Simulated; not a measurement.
# La4F12, a composed functional: a self-consistent calculation at fixed positions

Program: an electronic-structure code (development build), plane waves with its own PAW datasets. The cell is a known structure type with other elements put in, at an estimated volume. It was generated, and needn't be a real material.

## Input

Lengths are in Å, energies in eV and positions fractional. Keys for the starting density, mixing and convergence are left out.

```yaml
crystal:
  lattice:
    - [6.525888, 0.0, 0.0]
    - [0.0, 6.917481, 0.0]
    - [0.0, 0.0, 4.33218]
  atoms:
    - { symbol: La, position: [0.365, 0.25, 0.063] }
    - { symbol: La, position: [0.135, 0.75, 0.563] }
    - { symbol: La, position: [0.865, 0.25, 0.437] }
    - { symbol: La, position: [0.635, 0.75, 0.937] }
    - { symbol: F, position: [0.522, 0.25, 0.576] }
    - { symbol: F, position: [0.978, 0.75, 0.076] }
    - { symbol: F, position: [0.022, 0.25, 0.924] }
    - { symbol: F, position: [0.478, 0.75, 0.424] }
    - { symbol: F, position: [0.171, 0.065, 0.393] }
    - { symbol: F, position: [0.329, 0.935, 0.893] }
    - { symbol: F, position: [0.671, 0.435, 0.107] }
    - { symbol: F, position: [0.829, 0.565, 0.607] }
    - { symbol: F, position: [0.829, 0.935, 0.607] }
    - { symbol: F, position: [0.671, 0.065, 0.107] }
    - { symbol: F, position: [0.329, 0.565, 0.893] }
    - { symbol: F, position: [0.171, 0.435, 0.393] }
kpoints:
  mp_grid: { grid: [3, 3, 4], shift: [0.0, 0.5, 0.0] }
magnetization:
  spin_polarized: false
scf:
  occupations: { method: gaussian, width: 0.2039 }
  lower_state_search: "off"
hamiltonian:
  pseudopotentials: { kind: paw }
  xc: { exchange: { slater: 0.48, pbe: 0.52 }, correlation: lyp }
basis:
  ecutwfc: 420
```

## Result

- Free energy: -34126.5996 eV per cell, -2132.9125 eV per atom (its zero depends on the PAW datasets)
- Energy extrapolated to zero smearing: -34126.5996 eV per cell
- Valence electrons: 128
- k-points at the start of the run: 12
- Spin: not polarised

Electrons near each atom are the smooth valence density's integral over a sphere (radii in Å: La 1.40, F 0.96). The spheres may overlap, only waves up to 11 Å⁻¹ are summed, and the values aren't ionic charges.

| Atom | Electrons |
|---|---|
| La 1 | 8.38 |
| La 2 | 8.38 |
| La 3 | 8.38 |
| La 4 | 8.38 |
| F 5 | 6.75 |
| F 6 | 6.75 |
| F 7 | 6.75 |
| F 8 | 6.75 |
| F 9 | 6.78 |
| F 10 | 6.78 |
| F 11 | 6.78 |
| F 12 | 6.78 |
| F 13 | 6.78 |
| F 14 | 6.78 |
| F 15 | 6.78 |
| F 16 | 6.78 |

Long-wave Fourier components of the smooth valence density, as its integral over the cell times exp(-iG·r), in electrons:

| h k l | d, Å | Re | Im |
|---|---|---|---|
| 0 1 1 | 3.672 | -9.21 | 0.00 |
| 0 1 -1 | 3.672 | 9.21 | 0.00 |
| 1 0 1 | 3.609 | -9.69 | 0.00 |
| 1 0 -1 | 3.609 | -9.69 | 0.00 |
| 0 2 0 | 3.459 | -11.4 | 0.00 |
| 2 0 0 | 3.263 | -5.24 | 0.00 |
| 1 1 1 | 3.200 | -2.85 | 0.00 |
| 1 1 -1 | 3.200 | -2.85 | 0.00 |
| 1 -1 1 | 3.200 | 2.85 | 0.00 |
| 1 -1 -1 | 3.200 | 2.85 | 0.00 |
| 2 1 0 | 2.951 | -4.77 | 0.00 |
| 2 -1 0 | 2.951 | 4.77 | 0.00 |
| 2 0 1 | 2.606 | -13.8 | 0.00 |
| 2 0 -1 | 2.606 | 13.8 | 0.00 |

This state isn't known to be the ground state.
